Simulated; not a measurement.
# AuOK3, r2SCAN: a self-consistent calculation at fixed positions

Program: an electronic-structure code (development build), plane waves with its own PAW datasets. The cell is strained, with displaced atoms. It was generated, and needn't be a real material.

## Input

Lengths are in Å, energies in eV and positions fractional. Keys for the starting density, mixing and convergence are left out.

```yaml
crystal:
  lattice:
    - [5.298771, -0.004537, 0.079651]
    - [-0.004537, 5.294869, -0.081098]
    - [0.079651, -0.081098, 5.316074]
  atoms:
    - { symbol: Au, position: [0.984609, 0.012925, 0.025559] }
    - { symbol: O, position: [0.507716, 0.526103, 0.522653] }
    - { symbol: K, position: [0.516675, 0.504288, 0.043084] }
    - { symbol: K, position: [0.03235, 0.476444, 0.504132] }
    - { symbol: K, position: [0.510826, 0.996164, 0.544653] }
kpoints:
  mp_grid: { grid: [4, 4, 4], shift: [0.5, 0.0, 0.0] }
magnetization:
  spin_polarized: false
scf:
  occupations: { method: gaussian, width: 0.1385 }
  lower_state_search: "off"
hamiltonian:
  pseudopotentials: { kind: paw }
  xc: r2scan
basis:
  ecutwfc: 500
```

## Result

- Free energy: -18360.9221 eV per cell, -3672.1844 eV per atom (its zero depends on the PAW datasets)
- Energy extrapolated to zero smearing: -18360.9221 eV per cell
- Valence electrons: 52
- k-points at the start of the run: 32
- Spin: not polarised

Electrons near each atom are the smooth valence density's integral over a sphere (radii in Å: Au 1.40, O 0.95, K 1.40). The spheres may overlap, only waves up to 11 Å⁻¹ are summed, and the values aren't ionic charges.

| Atom | Electrons |
|---|---|
| Au 1 | 17.78 |
| O 2 | 5.56 |
| K 3 | 7.87 |
| K 4 | 7.87 |
| K 5 | 7.88 |

Long-wave Fourier components of the smooth valence density, as the integral over the cell of the density times exp(-iG·r), in electrons:

| h k l | d, Å | Re | Im |
|---|---|---|---|
| 0 0 1 | 5.312 | 3.03 | -1.49 |
| 1 0 0 | 5.297 | 2.99 | 1.68 |
| 0 1 0 | 5.293 | 3.26 | -1.06 |
| 1 0 1 | 3.808 | 13.6 | -0.44 |
| 0 1 -1 | 3.808 | 13.8 | -1.21 |
| 1 -1 0 | 3.746 | 13.4 | 5.22 |
| 1 1 0 | 3.742 | 13.2 | -1.12 |
| 1 0 -1 | 3.696 | 12.8 | 5.35 |
| 0 1 1 | 3.694 | 13.0 | -0.95 |
| 1 -1 1 | 3.125 | 22.2 | -5.27 |
| 1 1 -1 | 3.060 | 22.4 | 4.19 |
| 1 1 1 | 3.059 | 22.3 | -4.20 |
| 1 -1 -1 | 3.002 | 21.4 | 3.07 |
| 0 0 2 | 2.656 | 26.0 | -9.36 |

This state isn't known to be the ground state.
